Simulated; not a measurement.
# HfOs, a composed functional: a self-consistent calculation at fixed positions

Program: an electronic-structure code (development build), plane waves with its own PAW datasets. The cell is a crystal's, with a point defect. It was generated, and needn't be a real material.

## Input

Lengths are in Å, energies in eV and positions fractional. Keys for the starting density, mixing and convergence are left out.

```yaml
crystal:
  lattice:
    - [3.168357, 0.145235, -0.070568]
    - [0.145235, 3.312248, 0.003991]
    - [-0.070568, 0.003991, 3.264276]
  atoms:
    - { symbol: Hf, position: [0.499132, 0.484943, 0.505237] }
    - { symbol: Os, position: [0.982091, 0.012806, 0.019131] }
kpoints:
  mp_grid: { grid: [6, 5, 6], shift: [0.5, 0.0, 0.0] }
magnetization:
  spin_polarized: false
scf:
  occupations: { method: fermi_dirac }
  lower_state_search: "off"
hamiltonian:
  pseudopotentials: { kind: paw }
  xc: { exchange: slater, correlation: none }
basis:
  ecutwfc: 420
```

## Result

- Free energy: -26179.2288 eV per cell, -13089.6144 eV per atom (its zero depends on the PAW datasets)
- Energy extrapolated to zero smearing: -26179.2238 eV per cell
- Valence electrons: 42
- k-points at the start of the run: 90
- Spin: not polarised

Electrons near each atom are the smooth valence density's integral over a sphere (radii in Å: Hf 1.40, Os 1.40). The spheres may overlap, only waves up to 11 Å⁻¹ are summed, and the values aren't ionic charges.

| Atom | Electrons |
|---|---|
| Hf 1 | 24.30 |
| Os 2 | 14.95 |

Long-wave Fourier components of the smooth valence density, as its integral over the cell times exp(-iG·r), in electrons:

| h k l | d, Å | Re | Im |
|---|---|---|---|
| 0 1 0 | 3.302 | -8.46 | -2.57 |
| 0 0 1 | 3.262 | -8.54 | -0.59 |
| 1 0 0 | 3.157 | -8.51 | 0.99 |
| 1 1 0 | 2.391 | 21.3 | 1.67 |
| 0 1 1 | 2.327 | 20.6 | -0.43 |
| 1 0 -1 | 2.320 | 20.5 | 2.05 |
| 0 1 -1 | 2.314 | 20.5 | 2.05 |
| 1 0 1 | 2.220 | 19.6 | -0.42 |
| 1 -1 0 | 2.186 | 19.0 | -0.05 |
| 1 1 -1 | 1.956 | -6.94 | -0.83 |
| 1 1 1 | 1.902 | -6.84 | -1.16 |
| 1 -1 -1 | 1.845 | -6.88 | 1.91 |
| 1 -1 1 | 1.788 | -6.45 | 1.55 |
| 0 2 0 | 1.651 | 12.3 | 1.21 |

This state isn't known to be the ground state.
